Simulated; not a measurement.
# CmO2, a composed functional: a self-consistent calculation at fixed positions

Program: an electronic-structure code (development build), plane waves with its own PAW datasets. The cell is strained, with displaced atoms. It was generated, and needn't be a real material.

## Input

Lengths are in Å, energies in eV and positions fractional. Keys for the starting density, mixing and convergence are left out.

```yaml
crystal:
  lattice:
    - [0.000513, 2.727773, 2.714731]
    - [2.720608, -0.000803, 2.716046]
    - [2.727592, 2.736072, -0.007786]
  atoms:
    - { symbol: Cm, position: [0.884939, 0.008604, 0.074347], spin: 7.0 }
    - { symbol: O, position: [0.300009, 0.212559, 0.237134] }
    - { symbol: O, position: [0.717357, 0.798102, 0.772495] }
kpoints:
  mp_grid: { grid: [6, 6, 6], shift: [0, 0, 0] }
magnetization:
  spin_polarized: true
scf:
  occupations: { method: fermi_dirac }
hamiltonian:
  pseudopotentials: { kind: paw }
  xc:
    exchange: pbe
    correlation: pbe
    exx: [{ coeff: 0.351, omega: 0.813 }, { coeff: 0.037 }]
basis:
  ecutwfc: 420
```

## Result

- Free energy: -17325.8915 eV per cell, -5775.2972 eV per atom (its zero depends on the PAW datasets)
- Energy extrapolated to zero smearing: -17325.8911 eV per cell
- Valence electrons: 30
- k-points at the start of the run: 112
- Spin: collinear
- Total spin moment of the cell: about 6.0 μB

Electrons near each atom are the smooth valence density's integral over a sphere (radii in Å: Cm 1.40, O 0.95). The spheres may overlap, only waves up to 11 Å⁻¹ are summed, and the values aren't ionic charges. The spin moments are the program's own, from other spheres that don't overlap.

| Atom | Electrons | Spin moment, μB |
|---|---|---|
| Cm 1 | 15.83 | 5.13 |
| O 2 | 5.88 | -0.14 |
| O 3 | 5.75 | -0.16 |

Long-wave Fourier components of the smooth valence density, as the integral over the cell of the density times exp(-iG·r), in electrons:

| h k l | d, Å | Re | Im |
|---|---|---|---|
| 0 0 1 | 3.156 | 9.99 | -4.49 |
| 0 1 0 | 3.145 | 12.5 | -0.60 |
| 1 1 1 | 3.144 | 8.67 | 2.07 |
| 1 0 0 | 3.143 | 5.08 | 6.70 |
| 1 0 1 | 2.732 | -0.11 | 2.91 |
| 0 1 1 | 2.724 | -0.50 | -3.78 |
| 1 1 0 | 2.719 | -1.76 | 6.08 |
| 1 1 2 | 1.932 | 10.4 | -2.14 |
| 0 1 -1 | 1.931 | 10.2 | 1.99 |
| 1 0 -1 | 1.927 | 7.30 | 4.51 |
| 1 -1 0 | 1.926 | 8.62 | 3.39 |
| 2 1 1 | 1.924 | 8.68 | 2.97 |
| 1 2 1 | 1.922 | 10.1 | -0.07 |
| 1 0 2 | 1.650 | 3.58 | -0.71 |

This state isn't known to be the ground state. An open f shell has many self-consistent states, and a run often ends in a higher one.
